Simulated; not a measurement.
# Cd4Pd4, a composed functional: a self-consistent calculation at fixed positions

Program: an electronic-structure code (development build), plane waves with its own PAW datasets. The cell is strained, with displaced atoms. It was generated, and needn't be a real material.

## Input

Lengths are in Å, energies in eV and positions fractional. Keys for the starting density, mixing and convergence are left out.

```yaml
crystal:
  lattice:
    - [6.107133, -0.014863, -0.024273]
    - [-0.014863, 6.124366, -0.024311]
    - [-0.014555, -0.014578, 3.649805]
  atoms:
    - { symbol: Cd, position: [0.994639, 0.008275, 0.011212] }
    - { symbol: Cd, position: [0.003795, 0.48971, 0.026078] }
    - { symbol: Cd, position: [0.495353, 0.999831, 0.99274] }
    - { symbol: Cd, position: [0.497729, 0.509398, 0.974922] }
    - { symbol: Pd, position: [0.259137, 0.258795, 0.477326] }
    - { symbol: Pd, position: [0.250627, 0.750944, 0.47875] }
    - { symbol: Pd, position: [0.746321, 0.246788, 0.499078] }
    - { symbol: Pd, position: [0.743797, 0.745949, 0.474368] }
kpoints:
  mp_grid: { grid: [3, 3, 5], shift: [0.5, 0.0, 0.5] }
magnetization:
  spin_polarized: false
scf:
  occupations: { method: fermi_dirac, width: 0.0463 }
  lower_state_search: "off"
hamiltonian:
  pseudopotentials: { kind: paw }
  xc: { exchange: { rpw86: 0.76, rpbe: 0.24 }, correlation: lyp }
basis:
  ecutwfc: 420
```

## Result

- Free energy: -61181.6747 eV per cell, -7647.7093 eV per atom (its zero depends on the PAW datasets)
- Energy extrapolated to zero smearing: -61181.6619 eV per cell
- Valence electrons: 152
- k-points at the start of the run: 23
- Spin: not polarised

Electrons near each atom are the smooth valence density's integral over a sphere (radii in Å: Cd 1.40, Pd 1.40). The spheres may overlap, only waves up to 11 Å⁻¹ are summed, and the values aren't ionic charges.

| Atom | Electrons |
|---|---|
| Cd 1 | 18.90 |
| Cd 2 | 18.92 |
| Cd 3 | 18.93 |
| Cd 4 | 18.95 |
| Pd 5 | 17.34 |
| Pd 6 | 17.32 |
| Pd 7 | 17.32 |
| Pd 8 | 17.31 |

Long-wave Fourier components of the smooth valence density, as its integral over the cell times exp(-iG·r), in electrons:

| h k l | d, Å | Re | Im |
|---|---|---|---|
| 0 1 0 | 6.124 | -0.83 | -0.99 |
| 1 0 0 | 6.107 | -1.99 | -0.59 |
| 1 -1 0 | 4.335 | -0.03 | 3.66 |
| 1 1 0 | 4.314 | 0.11 | -1.00 |
| 0 0 1 | 3.650 | 6.92 | -6.38 |
| 0 1 -1 | 3.146 | -0.46 | -0.53 |
| 1 0 -1 | 3.144 | 2.74 | 5.33 |
| 0 1 1 | 3.124 | 2.43 | -0.78 |
| 1 0 1 | 3.122 | 0.14 | -6.38 |
| 0 2 0 | 3.062 | 6.90 | -0.87 |
| 2 0 0 | 3.054 | 7.12 | 1.44 |
| 1 1 -1 | 2.802 | -0.30 | -7.01 |
| 1 -1 -1 | 2.792 | -0.02 | 1.90 |
| 1 -1 1 | 2.792 | 0.27 | 3.50 |

This state isn't known to be the ground state.
